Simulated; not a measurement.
# C3Mo2Lu2, a composed functional: a self-consistent calculation at fixed positions

Program: an electronic-structure code (development build), plane waves with its own PAW datasets. The cell is a known structure type with other elements put in, then strained and with its atoms displaced. It was generated, and needn't be a real material.

## Input

Lengths are in Å, energies in eV and positions fractional. Keys for the starting density, mixing and convergence are left out.

```yaml
crystal:
  lattice:
    - [0.019271, 3.189122, 0.056789]
    - [5.857819, -1.560852, -0.079675]
    - [2.152151, -0.077929, -5.270481]
  atoms:
    - { symbol: C, position: [0.829027, 0.537181, 0.736105] }
    - { symbol: C, position: [0.276592, 0.481192, 0.212248] }
    - { symbol: C, position: [0.922692, 0.976516, 0.975139] }
    - { symbol: Mo, position: [0.99426, 0.299852, 0.678523] }
    - { symbol: Mo, position: [0.872119, 0.658053, 0.314793] }
    - { symbol: Lu, position: [0.317637, 0.768552, 0.813696] }
    - { symbol: Lu, position: [0.599493, 0.193158, 0.163466] }
kpoints:
  mp_grid: { grid: [4, 2, 2], shift: [0, 0, 0] }
magnetization:
  spin_polarized: false
scf:
  occupations: { method: fermi_dirac }
hamiltonian:
  pseudopotentials: { kind: paw }
  xc: { preset: r2scan0, exx: 0.288 }
basis:
  ecutwfc: 500
```

## Result

The hybrid ran on the mesh above. Its free energy and density were then corrected to a 6×4×4 mesh, by adding the change that an r2SCAN run showed between the two meshes.

- Free energy: -40162.2170 eV per cell, -5737.4596 eV per atom (its zero depends on the PAW datasets)
- Valence electrons: 90
- k-points at the start of the run: 12
- Spin: not polarised

Electrons near each atom are the smooth valence density's integral over a sphere (radii in Å: C 1.06, Mo 1.40, Lu 1.40). The spheres may overlap, only waves up to 11 Å⁻¹ are summed, and the values aren't ionic charges.

| Atom | Electrons |
|---|---|
| C 1 | 4.26 |
| C 2 | 3.91 |
| C 3 | 3.94 |
| Mo 4 | 13.32 |
| Mo 5 | 13.02 |
| Lu 6 | 23.43 |
| Lu 7 | 23.07 |

Long-wave Fourier components of the smooth valence density, as its integral over the cell times exp(-iG·r), in electrons:

| h k l | d, Å | Re | Im |
|---|---|---|---|
| 0 1 0 | 5.411 | -2.96 | 0.85 |
| 0 0 1 | 5.249 | 14.2 | 1.86 |
| 0 1 1 | 4.810 | -8.54 | -1.95 |
| 0 1 -1 | 3.200 | 27.3 | 0.41 |
| 1 0 0 | 3.078 | -5.03 | 1.21 |
| 1 -1 0 | 3.038 | -29.6 | -3.86 |
| 0 2 1 | 2.905 | -28.3 | -9.25 |
| 0 1 2 | 2.829 | -29.2 | -6.84 |
| 1 -1 -1 | 2.808 | 10.2 | 5.89 |
| 1 0 1 | 2.748 | 9.36 | 6.02 |
| 0 2 0 | 2.706 | -30.1 | -8.84 |
| 0 0 2 | 2.624 | -28.9 | -3.64 |
| 1 0 -1 | 2.571 | -33.1 | -10.7 |
| 1 -1 1 | 2.481 | -28.5 | -7.91 |

This state isn't known to be the ground state.
